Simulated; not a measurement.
# Sr4Pd4Al2, PBE: a self-consistent calculation at fixed positions

Program: an electronic-structure code (development build), plane waves with its own PAW datasets. The cell is strained, with displaced atoms. It was generated, and needn't be a real material.

## Input

Lengths are in Å, energies in eV and positions fractional. Keys for the starting density, mixing and convergence are left out.

```yaml
crystal:
  lattice:
    - [-5.196503, -0.105415, 2.97222]
    - [5.224182, 0.101213, 3.019916]
    - [0.16842, 7.620398, 2.990652]
  atoms:
    - { symbol: Sr, position: [0.29297, 0.668818, 0.10201] }
    - { symbol: Sr, position: [0.709597, 0.398379, 0.932743] }
    - { symbol: Sr, position: [0.374381, 0.577406, 0.603622] }
    - { symbol: Sr, position: [0.110596, 0.96343, 0.403197] }
    - { symbol: Pd, position: [0.757475, 0.056098, 0.249817] }
    - { symbol: Pd, position: [0.364956, 0.977217, 0.777593] }
    - { symbol: Pd, position: [0.810088, 0.974241, 0.741983] }
    - { symbol: Pd, position: [0.680205, 0.549817, 0.248458] }
    - { symbol: Al, position: [0.010013, 0.994722, 0.009605] }
    - { symbol: Al, position: [0.719305, 0.230949, 0.519935] }
kpoints:
  mp_grid: { grid: [4, 4, 3], shift: [0.0, 0.5, 0.5] }
magnetization:
  spin_polarized: false
scf:
  occupations: { method: fermi_dirac }
  lower_state_search: "off"
hamiltonian:
  pseudopotentials: { kind: paw }
  xc: pbe
basis:
  ecutwfc: 420
```

## Result

- Free energy: -43148.7236 eV per cell, -4314.8724 eV per atom (its zero depends on the PAW datasets)
- Energy extrapolated to zero smearing: -43148.6396 eV per cell
- Valence electrons: 118
- k-points at the start of the run: 24
- Spin: not polarised

Electrons near each atom are the smooth valence density's integral over a sphere (radii in Å: Sr 1.40, Pd 1.40, Al 1.40). The spheres may overlap, only waves up to 11 Å⁻¹ are summed, and the values aren't ionic charges.

| Atom | Electrons |
|---|---|
| Sr 1 | 8.15 |
| Sr 2 | 8.11 |
| Sr 3 | 8.08 |
| Sr 4 | 8.11 |
| Pd 5 | 17.35 |
| Pd 6 | 17.45 |
| Pd 7 | 17.36 |
| Pd 8 | 17.33 |
| Al 9 | 2.19 |
| Al 10 | 2.30 |

Long-wave Fourier components of the smooth valence density, as its integral over the cell times exp(-iG·r), in electrons:

| h k l | d, Å | Re | Im |
|---|---|---|---|
| 0 0 1 | 7.618 | 3.11 | -1.45 |
| 1 -1 0 | 5.207 | 0.69 | 5.95 |
| 0 1 1 | 4.962 | -6.11 | 21.2 |
| 1 0 0 | 4.931 | -12.1 | 23.8 |
| 0 1 0 | 4.906 | 23.3 | 9.34 |
| 1 0 1 | 4.867 | 15.7 | -0.22 |
| 1 -1 -1 | 4.381 | -8.72 | 3.69 |
| 1 -1 1 | 4.221 | -11.4 | -13.4 |
| 0 0 2 | 3.809 | -42.4 | 1.10 |
| 0 1 2 | 3.672 | -19.6 | 8.52 |
| 1 0 -1 | 3.663 | -21.2 | 7.01 |
| 0 1 -1 | 3.605 | -3.61 | -20.8 |
| 1 0 2 | 3.586 | 3.62 | -22.7 |
| 1 -1 -2 | 3.135 | -21.2 | -7.35 |

This state isn't known to be the ground state.
